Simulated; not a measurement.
# Ni5Ru3, revPBE: a self-consistent calculation at fixed positions

Program: an electronic-structure code (development build), plane waves with its own PAW datasets. The cell is a crystal's, with a point defect. It was generated, and needn't be a real material.

## Input

Lengths are in Å, energies in eV and positions fractional. Keys for the starting density, mixing and convergence are left out.

```yaml
crystal:
  lattice:
    - [3.6738, 3.407136, 0.004495]
    - [3.56965, -3.290433, -0.052953]
    - [0.024261, -0.032229, -3.604376]
  atoms:
    - { symbol: Ni, position: [0.253034, 0.281399, 0.510389] }
    - { symbol: Ru, position: [0.726372, 0.762439, 0.50606] }
    - { symbol: Ru, position: [0.003595, 0.988724, 0.983817] }
    - { symbol: Ni, position: [0.238458, 0.764245, 0.466365] }
    - { symbol: Ni, position: [0.77516, 0.228834, 0.493712] }
    - { symbol: Ni, position: [0.485389, 0.479361, 0.996744] }
    - { symbol: Ni, position: [0.498153, 0.008707, 0.999343] }
    - { symbol: Ru, position: [0.008192, 0.495269, 0.009103] }
kpoints:
  mp_grid: { grid: [4, 4, 5], shift: [0.5, 0.5, 0.5] }
magnetization:
  spin_polarized: false
scf:
  occupations: { method: fermi_dirac }
  lower_state_search: "off"
hamiltonian:
  pseudopotentials: { kind: paw }
  xc: revpbe
basis:
  ecutwfc: 420
```

## Result

- Free energy: -46865.2974 eV per cell, -5858.1622 eV per atom (its zero depends on the PAW datasets)
- Energy extrapolated to zero smearing: -46865.1295 eV per cell
- Valence electrons: 138
- k-points at the start of the run: 40
- Spin: not polarised

Electrons near each atom are the smooth valence density's integral over a sphere (radii in Å: Ni 1.38, Ru 1.40). The spheres may overlap, only waves up to 11 Å⁻¹ are summed, and the values aren't ionic charges.

| Atom | Electrons |
|---|---|
| Ni 1 | 18.32 |
| Ru 2 | 15.69 |
| Ru 3 | 15.86 |
| Ni 4 | 18.42 |
| Ni 5 | 18.43 |
| Ni 6 | 18.21 |
| Ni 7 | 18.30 |
| Ru 8 | 15.82 |

Long-wave Fourier components of the smooth valence density, as its integral over the cell times exp(-iG·r), in electrons:

| h k l | d, Å | Re | Im |
|---|---|---|---|
| 1 0 0 | 4.995 | -4.43 | -5.90 |
| 0 1 0 | 4.839 | 1.51 | -5.08 |
| 1 1 0 | 3.620 | 3.56 | 6.45 |
| 0 0 1 | 3.604 | -3.28 | -1.43 |
| 1 -1 0 | 3.347 | -3.40 | 5.10 |
| 1 0 -1 | 2.928 | -7.77 | 2.14 |
| 0 1 1 | 2.921 | 1.72 | 2.74 |
| 1 0 1 | 2.917 | -11.3 | 1.62 |
| 0 1 -1 | 2.860 | -3.72 | 1.21 |
| 1 1 1 | 2.572 | -4.96 | -0.45 |
| 1 1 -1 | 2.537 | -4.40 | 4.97 |
| 2 0 0 | 2.498 | -3.53 | 1.60 |
| 1 -1 -1 | 2.475 | 4.17 | -12.4 |
| 1 -1 1 | 2.431 | 3.50 | -1.33 |

This state isn't known to be the ground state.
